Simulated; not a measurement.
# Bi4Se3, PBEsol: a self-consistent calculation at fixed positions

Program: an electronic-structure code (development build), plane waves with its own PAW datasets. The cell is a known structure type with other elements put in, at an estimated volume, with no exact symmetry. It was generated, and needn't be a real material.

## Input

Lengths are in Å, energies in eV and positions fractional. Keys for the starting density, mixing and convergence are left out.

```yaml
crystal:
  lattice:
    - [2.0749183, 3.76439043, -0.01143889]
    - [-2.17433427, 3.82178834, 0.04154839]
    - [-0.13365686, -2.47400617, 12.93983359]
  atoms:
    - { symbol: Bi, position: [0.058666, 0.192141, 0.442919] }
    - { symbol: Bi, position: [0.872373, 0.857543, 0.576231] }
    - { symbol: Bi, position: [0.333012, 0.272233, 0.857099] }
    - { symbol: Bi, position: [0.699414, 0.61429, 0.134207] }
    - { symbol: Se, position: [0.015357, 0.026511, 0.0103] }
    - { symbol: Se, position: [0.462505, 0.37363, 0.289508] }
    - { symbol: Se, position: [0.560898, 0.580493, 0.683475] }
kpoints:
  mp_grid: { grid: [5, 5, 2], shift: [0.5, 0.5, 0.0] }
magnetization:
  spin_polarized: false
scf:
  occupations: { method: gaussian, width: 0.0802 }
  lower_state_search: "off"
hamiltonian:
  pseudopotentials: { kind: paw }
  xc: pbesol
basis:
  ecutwfc: 420
```

## Result

- Free energy: -65240.2909 eV per cell, -9320.0416 eV per atom (its zero depends on the PAW datasets)
- Energy extrapolated to zero smearing: -65240.2871 eV per cell
- Valence electrons: 108
- k-points at the start of the run: 26
- Spin: not polarised

Electrons near each atom are the smooth valence density's integral over a sphere (radii in Å: Bi 1.40, Se 1.40). The spheres may overlap, only waves up to 11 Å⁻¹ are summed, and the values aren't ionic charges.

| Atom | Electrons |
|---|---|
| Bi 1 | 12.85 |
| Bi 2 | 12.90 |
| Bi 3 | 12.60 |
| Bi 4 | 12.70 |
| Se 5 | 14.95 |
| Se 6 | 14.82 |
| Se 7 | 14.89 |

Long-wave Fourier components of the smooth valence density, as its integral over the cell times exp(-iG·r), in electrons:

| h k l | d, Å | Re | Im |
|---|---|---|---|
| 0 0 1 | 12.947 | -2.34 | 0.19 |
| 0 0 2 | 6.473 | 4.46 | -7.97 |
| 0 0 3 | 4.316 | 9.34 | 2.69 |
| 1 1 -1 | 3.771 | 1.36 | -0.07 |
| 0 1 0 | 3.740 | -6.28 | -9.46 |
| 1 1 0 | 3.727 | 13.3 | -5.18 |
| 0 1 -1 | 3.663 | 12.9 | -5.81 |
| 1 0 0 | 3.642 | -3.19 | 4.69 |
| 1 0 -1 | 3.613 | -1.08 | -3.10 |
| 0 1 1 | 3.528 | -3.87 | 1.22 |
| 1 1 -2 | 3.523 | 14.7 | -1.12 |
| 1 1 1 | 3.418 | 1.46 | -6.59 |
| 1 0 1 | 3.408 | 2.43 | -5.16 |
| 0 1 -2 | 3.342 | -1.11 | -4.47 |

This state isn't known to be the ground state.
